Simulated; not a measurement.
# Tm4Fe2InSi4, a composed functional: a self-consistent calculation at fixed positions

Program: an electronic-structure code (development build), plane waves with its own PAW datasets. The cell is a known structure type with other elements put in, at an estimated volume. It was generated, and needn't be a real material.

## Input

Lengths are in Å, energies in eV and positions fractional. Keys for the starting density, mixing and convergence are left out.

```yaml
crystal:
  lattice:
    - [0.0, 4.078938, 0.0]
    - [7.540196, -2.039469, 0.0]
    - [1.999628, 0.0, -6.514055]
  atoms:
    - { symbol: Tm, position: [0.34754, 0.69508, 0.93785] }
    - { symbol: Tm, position: [0.65246, 0.30492, 0.06215] }
    - { symbol: Tm, position: [0.58823, 0.17646, 0.62154] }
    - { symbol: Tm, position: [0.41177, 0.82354, 0.37846] }
    - { symbol: Fe, position: [0.21763, 0.43526, 0.37238] }
    - { symbol: Fe, position: [0.78237, 0.56474, 0.62762] }
    - { symbol: In, position: [0.0, 0.0, 0.0] }
    - { symbol: Si, position: [0.0659, 0.1318, 0.34579] }
    - { symbol: Si, position: [0.9341, 0.8682, 0.65421] }
    - { symbol: Si, position: [0.20913, 0.41826, 0.72435] }
    - { symbol: Si, position: [0.79087, 0.58174, 0.27565] }
kpoints:
  mp_grid: { grid: [5, 3, 3], shift: [0.0, 0.5, 0.5] }
magnetization:
  spin_polarized: false
scf:
  occupations: { method: fermi_dirac }
  lower_state_search: "off"
hamiltonian:
  pseudopotentials: { kind: paw }
  xc:
    exchange: { pbe: { weight: 1.0, kappa: 0.978, mu: 0.151 } }
    correlation: lyp
basis:
  ecutwfc: 420
```

## Result

- Free energy: -68205.5919 eV per cell, -6200.5084 eV per atom (its zero depends on the PAW datasets)
- Energy extrapolated to zero smearing: -68204.8104 eV per cell
- Valence electrons: 153
- k-points at the start of the run: 23
- Spin: not polarised

Electrons near each atom are the smooth valence density's integral over a sphere (radii in Å: Tm 1.40, Fe 1.40, In 1.40, Si 1.40). The spheres may overlap, only waves up to 11 Å⁻¹ are summed, and the values aren't ionic charges.

| Atom | Electrons |
|---|---|
| Tm 1 | 20.99 |
| Tm 2 | 20.99 |
| Tm 3 | 21.02 |
| Tm 4 | 21.02 |
| Fe 5 | 16.05 |
| Fe 6 | 16.05 |
| In 7 | 11.65 |
| Si 8 | 3.59 |
| Si 9 | 3.59 |
| Si 10 | 3.62 |
| Si 11 | 3.62 |

Long-wave Fourier components of the smooth valence density, as its integral over the cell times exp(-iG·r), in electrons:

| h k l | d, Å | Re | Im |
|---|---|---|---|
| 0 1 0 | 7.208 | -12.7 | 0.00 |
| 0 0 1 | 6.514 | -5.39 | 0.00 |
| 0 1 1 | 5.744 | 3.89 | 0.00 |
| 0 1 -1 | 4.252 | 0.76 | 0.00 |
| 1 0 0 | 3.925 | -32.3 | 0.00 |
| 1 -1 0 | 3.925 | -32.3 | 0.00 |
| 0 2 1 | 3.638 | 22.1 | 0.00 |
| 0 2 0 | 3.604 | -20.1 | 0.00 |
| 1 0 1 | 3.487 | -11.3 | 0.00 |
| 1 -1 -1 | 3.487 | -11.3 | 0.00 |
| 0 1 2 | 3.361 | -37.4 | 0.00 |
| 0 0 2 | 3.257 | 28.5 | 0.00 |
| 1 0 -1 | 3.249 | 22.9 | 0.00 |
| 1 -1 1 | 3.249 | 22.9 | 0.00 |

This state isn't known to be the ground state.
